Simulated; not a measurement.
# Pd5Pt5F30, a composed functional: a self-consistent calculation at fixed positions

Program: an electronic-structure code (development build), plane waves with its own PAW datasets. The cell is a slab in vacuum. It was generated, and needn't be a real material.

## Input

Lengths are in Å, energies in eV and positions fractional. Keys for the starting density, mixing and convergence are left out.

```yaml
crystal:
  lattice:
    - [7.279264, 0.0, 0.0]
    - [3.299104, -7.788368, 0.0]
    - [0.0, 0.0, 16.207776]
  atoms:
    - { symbol: Pd, position: [0.135067, 0.217275, 0.048865] }
    - { symbol: Pd, position: [0.401694, 0.632807, 0.152998] }
    - { symbol: Pd, position: [0.695212, 0.015851, 0.255353] }
    - { symbol: Pd, position: [0.897713, 0.416122, 0.368094] }
    - { symbol: Pd, position: [0.171906, 0.851039, 0.46172] }
    - { symbol: Pt, position: [0.624014, 0.207155, 0.047432] }
    - { symbol: Pt, position: [0.916677, 0.630602, 0.159042] }
    - { symbol: Pt, position: [0.151764, 0.029746, 0.266005] }
    - { symbol: Pt, position: [0.421534, 0.435315, 0.365486] }
    - { symbol: Pt, position: [0.714145, 0.836224, 0.461683] }
    - { symbol: F, position: [0.412857, 0.125912, 0.06236] }
    - { symbol: F, position: [0.694981, 0.531388, 0.171933] }
    - { symbol: F, position: [0.973416, 0.95297, 0.284335] }
    - { symbol: F, position: [0.219386, 0.36101, 0.38123] }
    - { symbol: F, position: [0.500508, 0.757587, 0.478838] }
    - { symbol: F, position: [0.424652, 0.411824, 0.074583] }
    - { symbol: F, position: [0.685797, 0.84403, 0.17475] }
    - { symbol: F, position: [0.981088, 0.232675, 0.293] }
    - { symbol: F, position: [0.214421, 0.660982, 0.378942] }
    - { symbol: F, position: [0.499567, 0.068852, 0.481367] }
    - { symbol: F, position: [0.425634, 0.78944, 0.057641] }
    - { symbol: F, position: [0.682294, 0.191037, 0.159272] }
    - { symbol: F, position: [0.949547, 0.600053, 0.269458] }
    - { symbol: F, position: [0.212002, 0.984044, 0.376027] }
    - { symbol: F, position: [0.480969, 0.414004, 0.470405] }
    - { symbol: F, position: [0.814273, 0.298651, 0.044875] }
    - { symbol: F, position: [0.102504, 0.690807, 0.142068] }
    - { symbol: F, position: [0.338053, 0.126341, 0.240802] }
    - { symbol: F, position: [0.576979, 0.548824, 0.342608] }
    - { symbol: F, position: [0.853695, 0.951127, 0.449588] }
    - { symbol: F, position: [0.836774, 0.987944, 0.032118] }
    - { symbol: F, position: [0.083471, 0.398652, 0.14198] }
    - { symbol: F, position: [0.381154, 0.805337, 0.255522] }
    - { symbol: F, position: [0.628287, 0.228735, 0.348154] }
    - { symbol: F, position: [0.870633, 0.644182, 0.45759] }
    - { symbol: F, position: [0.859053, 0.638515, 0.044648] }
    - { symbol: F, position: [0.097687, 0.040589, 0.13818] }
    - { symbol: F, position: [0.353671, 0.45438, 0.24526] }
    - { symbol: F, position: [0.618327, 0.870475, 0.356752] }
    - { symbol: F, position: [0.906933, 0.278358, 0.46686] }
kpoints:
  mp_grid: { grid: [3, 3, 1], shift: [0.5, 0.0, 0.0] }
magnetization:
  spin_polarized: false
scf:
  occupations: { method: gaussian, width: 0.0839 }
  lower_state_search: "off"
hamiltonian:
  pseudopotentials: { kind: paw }
  xc:
    exchange: { pbe: { weight: 1.0, kappa: 0.534, mu: 0.2625 } }
    correlation: pbe
basis:
  ecutwfc: 420
```

## Result

- Free energy: -122070.4114 eV per cell, -3051.7603 eV per atom (its zero depends on the PAW datasets)
- Energy extrapolated to zero smearing: -122070.3341 eV per cell
- Valence electrons: 390
- k-points at the start of the run: 5
- Spin: not polarised

Electrons near each atom are the smooth valence density's integral over a sphere (radii in Å: Pd 1.40, Pt 1.40, F 0.96). The spheres may overlap, only waves up to 11 Å⁻¹ are summed, and the values aren't ionic charges.

| Atom | Electrons |
|---|---|
| Pd 1 | 17.19 |
| Pd 2 | 17.09 |
| Pd 3 | 17.24 |
| Pd 4 | 17.26 |
| Pd 5 | 17.25 |
| Pt 6 | 17.95 |
| Pt 7 | 18.64 |
| Pt 8 | 18.75 |
| Pt 9 | 18.63 |
| Pt 10 | 19.40 |
| F 11 | 6.78 |
| F 12 | 6.68 |
| F 13 | 7.00 |
| F 14 | 6.79 |
| F 15 | 6.72 |
| F 16 | 6.78 |
| F 17 | 6.72 |
| F 18 | 6.96 |
| F 19 | 6.75 |
| F 20 | 6.65 |
| F 21 | 6.55 |
| F 22 | 6.74 |
| F 23 | 6.79 |
| F 24 | 6.85 |
| F 25 | 6.80 |
| F 26 | 6.76 |
| F 27 | 7.03 |
| F 28 | 6.73 |
| F 29 | 6.81 |
| F 30 | 6.94 |
| F 31 | 6.67 |
| F 32 | 6.74 |
| F 33 | 6.68 |
| F 34 | 6.76 |
| F 35 | 7.11 |
| F 36 | 6.68 |
| F 37 | 6.63 |
| F 38 | 6.67 |
| F 39 | 6.75 |
| F 40 | 6.59 |

Long-wave Fourier components of the smooth valence density, as the integral over the cell of the density times exp(-iG·r), in electrons:

| h k l | d, Å | Re | Im |
|---|---|---|---|
| 0 0 1 | 16.208 | -16.0 | -238 |
| 0 0 2 | 8.104 | 17.9 | 4.02 |
| 0 1 0 | 7.788 | 8.10 | 0.13 |
| 0 1 1 | 7.020 | -4.13 | -33.3 |
| 0 1 -1 | 7.020 | -7.95 | -38.3 |
| 1 0 0 | 6.703 | -1.77 | 12.3 |
| 1 1 0 | 6.482 | 4.16 | 5.18 |
| 1 0 1 | 6.194 | 2.91 | -4.55 |
| 1 0 -1 | 6.194 | 4.61 | 3.05 |
| 1 1 1 | 6.018 | -3.66 | -2.44 |
| 1 1 -1 | 6.018 | -6.31 | 8.19 |
| 0 1 2 | 5.615 | 7.47 | -3.51 |
| 0 1 -2 | 5.615 | 2.85 | -8.84 |
| 0 0 3 | 5.403 | -9.17 | -85.5 |

This state isn't known to be the ground state.
